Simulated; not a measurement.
# Br3PbOs, a composed functional: a self-consistent calculation at fixed positions

Program: an electronic-structure code (development build), plane waves with its own PAW datasets. The cell is a known structure type with other elements put in, at an estimated volume. It was generated, and needn't be a real material.

## Input

Lengths are in Å, energies in eV and positions fractional. Keys for the starting density, mixing and convergence are left out.

```yaml
crystal:
  lattice:
    - [5.486644, 0.0, 0.0]
    - [0.0, 5.486644, 0.0]
    - [0.0, 0.0, 5.486644]
  atoms:
    - { symbol: Br, position: [0.0, 0.5, 0.5] }
    - { symbol: Br, position: [0.5, 0.0, 0.5] }
    - { symbol: Br, position: [0.5, 0.5, 0.0] }
    - { symbol: Pb, position: [0.5, 0.5, 0.5] }
    - { symbol: Os, position: [0.0, 0.0, 0.0] }
kpoints:
  mp_grid: { grid: [4, 4, 4], shift: [0.0, 0.0, 0.0] }
magnetization:
  spin_polarized: false
scf:
  occupations: { method: fermi_dirac }
  lower_state_search: "off"
hamiltonian:
  pseudopotentials: { kind: paw }
  xc:
    exchange: { pbe: { weight: 1.0, kappa: 0.748, mu: 0.2634 } }
    correlation: pbe
basis:
  ecutwfc: 420
```

## Result

- Free energy: -31831.2122 eV per cell, -6366.2424 eV per atom (its zero depends on the PAW datasets)
- Energy extrapolated to zero smearing: -31830.9141 eV per cell
- Valence electrons: 51
- k-points at the start of the run: 10
- Spin: not polarised

Electrons near each atom are the smooth valence density's integral over a sphere (radii in Å: Br 1.40, Pb 1.40, Os 1.40). The spheres may overlap, only waves up to 11 Å⁻¹ are summed, and the values aren't ionic charges.

| Atom | Electrons |
|---|---|
| Br 1 | 6.08 |
| Br 2 | 6.08 |
| Br 3 | 6.08 |
| Pb 4 | 12.03 |
| Os 5 | 14.06 |

Long-wave Fourier components of the smooth valence density, as its integral over the cell times exp(-iG·r), in electrons:

| h k l | d, Å | Re | Im |
|---|---|---|---|
| 0 0 1 | 5.487 | -3.29 | 0.00 |
| 0 1 0 | 5.487 | -3.29 | 0.00 |
| 1 0 0 | 5.487 | -3.29 | 0.00 |
| 0 1 1 | 3.880 | 16.2 | 0.00 |
| 0 1 -1 | 3.880 | 16.2 | 0.00 |
| 1 0 1 | 3.880 | 16.2 | 0.00 |
| 1 0 -1 | 3.880 | 16.2 | 0.00 |
| 1 1 0 | 3.880 | 16.2 | 0.00 |
| 1 -1 0 | 3.880 | 16.2 | 0.00 |
| 1 1 1 | 3.168 | 11.1 | 0.00 |
| 1 1 -1 | 3.168 | 11.1 | 0.00 |
| 1 -1 1 | 3.168 | 11.1 | 0.00 |
| 1 -1 -1 | 3.168 | 11.1 | 0.00 |
| 0 0 2 | 2.743 | 22.2 | 0.00 |

This state isn't known to be the ground state.
